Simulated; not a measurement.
# Rh2BaB2, PBE: a self-consistent calculation at fixed positions

Program: an electronic-structure code (development build), plane waves with its own PAW datasets. The cell is strained, with displaced atoms. It was generated, and needn't be a real material.

## Input

Lengths are in Å, energies in eV and positions fractional. Keys for the starting density, mixing and convergence are left out.

```yaml
crystal:
  lattice:
    - [0.00037, 3.86858, 0.015513]
    - [3.877819, 0.00037, 0.016356]
    - [1.915595, 1.912187, -5.558317]
  atoms:
    - { symbol: Rh, position: [0.723606, 0.26239, 0.506659] }
    - { symbol: Rh, position: [0.286499, 0.716572, 0.494248] }
    - { symbol: Ba, position: [0.01143, 0.968958, 0.003109] }
    - { symbol: B, position: [0.280174, 0.319386, 0.37093] }
    - { symbol: B, position: [0.675525, 0.686885, 0.649143] }
kpoints:
  mp_grid: { grid: [5, 5, 3], shift: [0.5, 0.5, 0.5] }
magnetization:
  spin_polarized: false
scf:
  occupations: { method: fermi_dirac }
  lower_state_search: "off"
hamiltonian:
  pseudopotentials: { kind: paw }
  xc: pbe
basis:
  ecutwfc: 420
```

## Result

- Free energy: -19068.6422 eV per cell, -3813.7284 eV per atom (its zero depends on the PAW datasets)
- Energy extrapolated to zero smearing: -19068.6079 eV per cell
- Valence electrons: 50
- k-points at the start of the run: 38
- Spin: not polarised

Electrons near each atom are the smooth valence density's integral over a sphere (radii in Å: Rh 1.40, Ba 1.40, B 1.15). The spheres may overlap, only waves up to 11 Å⁻¹ are summed, and the values aren't ionic charges.

| Atom | Electrons |
|---|---|
| Rh 1 | 16.86 |
| Rh 2 | 16.89 |
| Ba 3 | 7.42 |
| B 4 | 3.20 |
| B 5 | 3.04 |

Long-wave Fourier components of the smooth valence density, as its integral over the cell times exp(-iG·r), in electrons:

| h k l | d, Å | Re | Im |
|---|---|---|---|
| 0 0 1 | 5.574 | -25.5 | 0.14 |
| 0 1 0 | 3.672 | -0.40 | 0.71 |
| 1 0 0 | 3.664 | -1.34 | -0.34 |
| 0 1 1 | 3.653 | 7.53 | 1.23 |
| 1 0 1 | 3.646 | 6.69 | -0.70 |
| 0 0 2 | 2.787 | 22.2 | -0.14 |
| 1 1 1 | 2.739 | -14.5 | -0.20 |
| 1 -1 0 | 2.739 | -13.4 | 1.49 |
| 0 1 -1 | 2.694 | 6.85 | 0.82 |
| 1 0 -1 | 2.691 | 9.27 | 0.15 |
| 0 1 2 | 2.672 | 0.51 | -0.17 |
| 1 0 2 | 2.669 | 2.52 | -0.19 |
| 1 1 0 | 2.470 | 18.5 | 0.71 |
| 1 -1 1 | 2.458 | 17.7 | -2.46 |

This state isn't known to be the ground state.
